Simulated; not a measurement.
# NaO3Ti2, ωPBEh: a self-consistent calculation at fixed positions

Program: an electronic-structure code (development build), plane waves with its own PAW datasets. The cell is a known structure type with other elements put in, at an estimated volume. It was generated, and needn't be a real material.

## Input

Lengths are in Å, energies in eV and positions fractional. Keys for the starting density, mixing and convergence are left out.

```yaml
crystal:
  lattice:
    - [3.13626, 0.0, 0.0]
    - [-1.56813, 2.716082, 0.0]
    - [0.0, 0.0, 8.005852]
  atoms:
    - { symbol: Na, position: [0.0, 0.0, 0.5] }
    - { symbol: O, position: [0.33333, 0.66667, 0.665] }
    - { symbol: O, position: [0.66667, 0.33333, 0.335] }
    - { symbol: O, position: [0.0, 0.0, 0.0] }
    - { symbol: Ti, position: [0.33333, 0.66667, 0.1647], spin: 1.0 }
    - { symbol: Ti, position: [0.66667, 0.33333, 0.8353], spin: -1.0 }
kpoints:
  mp_grid: { grid: [7, 7, 3], shift: [0, 0, 0] }
magnetization:
  spin_polarized: true
scf:
  occupations: { method: fermi_dirac }
hamiltonian:
  pseudopotentials: { kind: paw }
  xc: wpbeh
basis:
  ecutwfc: 420
```

## Result

- Free energy: -8195.2393 eV per cell, -1365.8732 eV per atom (its zero depends on the PAW datasets)
- Energy extrapolated to zero smearing: -8195.2282 eV per cell
- Valence electrons: 51
- k-points at the start of the run: 20
- Spin: collinear
- Total spin moment of the cell: about 0.0 μB

Electrons near each atom are the smooth valence density's integral over a sphere (radii in Å: Na 1.40, O 0.95, Ti 1.40). The spheres may overlap, only waves up to 11 Å⁻¹ are summed, and the values aren't ionic charges. The spin moments are the program's own, from other spheres that don't overlap.

| Atom | Electrons | Spin moment, μB |
|---|---|---|
| Na 1 | 8.76 | 0.00 |
| O 2 | 5.65 | 0.00 |
| O 3 | 5.65 | 0.00 |
| O 4 | 5.74 | 0.00 |
| Ti 5 | 10.83 | 0.99 |
| Ti 6 | 10.83 | -0.99 |

Long-wave Fourier components of the smooth valence density, as its integral over the cell times exp(-iG·r), in electrons:

| h k l | d, Å | Re | Im |
|---|---|---|---|
| 0 0 1 | 8.006 | 2.43 | 0.00 |
| 0 0 2 | 4.003 | -0.82 | 0.00 |
| 0 1 0 | 2.716 | -0.28 | 0.00 |
| 1 0 0 | 2.716 | -0.33 | 0.00 |
| 1 -1 0 | 2.716 | -0.28 | 0.00 |
| 0 0 3 | 2.669 | -7.12 | 0.00 |
| 1 0 1 | 2.572 | -6.99 | 0.00 |
| 1 -1 1 | 2.572 | -0.06 | 0.00 |
| 1 -1 -1 | 2.572 | -6.85 | 0.00 |
| 0 1 1 | 2.572 | -0.06 | 0.00 |
| 0 1 -1 | 2.572 | -6.85 | 0.00 |
| 0 1 2 | 2.248 | 27.4 | 0.00 |
| 0 1 -2 | 2.248 | -0.11 | 0.00 |
| 1 0 2 | 2.248 | -0.22 | 0.00 |

This state isn't known to be the ground state. A hybrid can settle in a wrong state on a partly filled d or f shell, so these values are doubtful.
